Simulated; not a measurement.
# Nb2H4, ωPBEh: a self-consistent calculation at fixed positions

Program: an electronic-structure code (development build), plane waves with its own PAW datasets. The cell is strained, with displaced atoms. It was generated, and needn't be a real material.

## Input

Lengths are in Å, energies in eV and positions fractional. Keys for the starting density, mixing and convergence are left out.

```yaml
crystal:
  lattice:
    - [-2.295052, 0.02222, 2.304356]
    - [2.275599, -0.002206, 2.284903]
    - [-0.024427, 4.568222, 0.020014]
  atoms:
    - { symbol: Nb, position: [0.98285, 0.992979, 0.992916], spin: 1.0 }
    - { symbol: Nb, position: [0.544087, 0.53755, 0.548585], spin: 1.0 }
    - { symbol: H, position: [0.986603, 0.514516, 0.244841] }
    - { symbol: H, position: [0.524326, 0.941318, 0.764206] }
    - { symbol: H, position: [0.035685, 0.499592, 0.768942] }
    - { symbol: H, position: [0.505986, 0.951354, 0.251386] }
kpoints:
  mp_grid: { grid: [3, 3, 2], shift: [0, 0, 0] }
magnetization:
  spin_polarized: true
scf:
  occupations: { method: fermi_dirac, width: 0.0112 }
hamiltonian:
  pseudopotentials: { kind: paw }
  xc: wpbeh
basis:
  ecutwfc: 420
```

## Result

The hybrid ran on the mesh above. Its free energy and density were then corrected to a 6×6×4 mesh, by adding the change that a PBE run showed between the two meshes.

- Free energy: -9170.0150 eV per cell, -1528.3358 eV per atom (its zero depends on the PAW datasets)
- Valence electrons: 30
- k-points at the start of the run: 10
- Spin: collinear
- Total spin moment of the cell: about 0.0 μB

Electrons near each atom are the smooth valence density's integral over a sphere (radii in Å: Nb 1.40, H 0.66). The spheres may overlap, only waves up to 11 Å⁻¹ are summed, and the values aren't ionic charges. The spin moments are the program's own, from other spheres that don't overlap.

| Atom | Electrons | Spin moment, μB |
|---|---|---|
| Nb 1 | 11.53 | 0.03 |
| Nb 2 | 11.58 | 0.01 |
| H 3 | 0.73 | 0.00 |
| H 4 | 0.85 | 0.00 |
| H 5 | 0.80 | 0.00 |
| H 6 | 0.73 | 0.00 |

Long-wave Fourier components of the smooth valence density, as its integral over the cell times exp(-iG·r), in electrons:

| h k l | d, Å | Re | Im |
|---|---|---|---|
| 0 0 1 | 4.568 | 0.63 | 3.37 |
| 1 0 0 | 3.252 | 0.22 | 2.91 |
| 0 1 0 | 3.225 | 0.13 | 2.63 |
| 1 0 1 | 2.667 | 10.7 | -2.35 |
| 0 1 -1 | 2.636 | 11.4 | 0.41 |
| 0 1 1 | 2.633 | 10.5 | -2.44 |
| 1 0 -1 | 2.632 | 11.4 | 0.55 |
| 1 1 0 | 2.295 | 6.65 | -1.75 |
| 1 -1 0 | 2.285 | 7.38 | 0.60 |
| 0 0 2 | 2.284 | 6.37 | -2.09 |
| 1 1 1 | 2.058 | 0.91 | 3.60 |
| 1 -1 1 | 2.053 | -0.18 | 1.79 |
| 1 1 -1 | 2.043 | 0.06 | 1.23 |
| 1 -1 -1 | 2.035 | 0.30 | -0.94 |

This state isn't known to be the ground state.
